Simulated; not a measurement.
# IrCd2Na3O6, PBE: a self-consistent calculation at fixed positions

Program: an electronic-structure code (development build), plane waves with its own PAW datasets. The cell is strained, with displaced atoms. It was generated, and needn't be a real material.

## Input

Lengths are in Å, energies in eV and positions fractional. Keys for the starting density, mixing and convergence are left out.

```yaml
crystal:
  lattice:
    - [2.820511, 4.942252, 0.003254]
    - [2.816568, -4.939969, -0.012894]
    - [1.941309, -0.008044, -5.38994]
  atoms:
    - { symbol: Ir, position: [0.003612, 0.99287, 0.00816] }
    - { symbol: Cd, position: [0.696149, 0.375351, 0.999119] }
    - { symbol: Cd, position: [0.295797, 0.659967, 0.010186] }
    - { symbol: Na, position: [0.527667, 0.503283, 0.499836] }
    - { symbol: Na, position: [0.844484, 0.149609, 0.52977] }
    - { symbol: Na, position: [0.185154, 0.845811, 0.476971] }
    - { symbol: O, position: [0.651821, 0.937692, 0.203713] }
    - { symbol: O, position: [0.032633, 0.349631, 0.796378] }
    - { symbol: O, position: [0.379775, 0.071949, 0.771428] }
    - { symbol: O, position: [0.91533, 0.639291, 0.23135] }
    - { symbol: O, position: [0.75689, 0.765845, 0.830478] }
    - { symbol: O, position: [0.263397, 0.242779, 0.184184] }
kpoints:
  mp_grid: { grid: [4, 4, 4], shift: [0.0, 0.5, 0.0] }
magnetization:
  spin_polarized: false
scf:
  occupations: { method: fermi_dirac }
  lower_state_search: "off"
hamiltonian:
  pseudopotentials: { kind: paw }
  xc: pbe
basis:
  ecutwfc: 420
```

## Result

- Free energy: -36306.3115 eV per cell, -3025.5260 eV per atom (its zero depends on the PAW datasets)
- Energy extrapolated to zero smearing: -36306.1921 eV per cell
- Valence electrons: 120
- k-points at the start of the run: 32
- Spin: not polarised

Electrons near each atom are the smooth valence density's integral over a sphere (radii in Å: Ir 1.40, Cd 1.40, Na 1.40, O 0.95). The spheres may overlap, only waves up to 11 Å⁻¹ are summed, and the values aren't ionic charges.

| Atom | Electrons |
|---|---|
| Ir 1 | 16.46 |
| Cd 2 | 19.02 |
| Cd 3 | 18.80 |
| Na 4 | 8.48 |
| Na 5 | 8.47 |
| Na 6 | 8.43 |
| O 7 | 5.63 |
| O 8 | 5.64 |
| O 9 | 5.60 |
| O 10 | 5.72 |
| O 11 | 5.71 |
| O 12 | 5.65 |

Long-wave Fourier components of the smooth valence density, as its integral over the cell times exp(-iG·r), in electrons:

| h k l | d, Å | Re | Im |
|---|---|---|---|
| 0 0 1 | 5.387 | 34.5 | -1.60 |
| 1 -1 0 | 4.941 | 0.56 | -4.47 |
| 1 0 0 | 4.675 | 5.35 | 2.44 |
| 0 1 0 | 4.667 | -2.28 | 2.57 |
| 0 1 1 | 4.211 | -1.50 | 3.10 |
| 1 0 1 | 4.207 | 2.25 | 0.25 |
| 1 -1 -1 | 3.647 | -0.62 | 0.77 |
| 1 -1 1 | 3.635 | -4.99 | -3.11 |
| 1 0 -1 | 3.102 | 3.39 | -0.09 |
| 0 1 -1 | 3.096 | -12.4 | 1.28 |
| 2 -1 0 | 2.800 | 9.86 | 8.86 |
| 1 -2 0 | 2.795 | 12.2 | 7.09 |
| 1 1 1 | 2.783 | 14.4 | 0.28 |
| 0 1 2 | 2.713 | -13.4 | 1.04 |

This state isn't known to be the ground state.
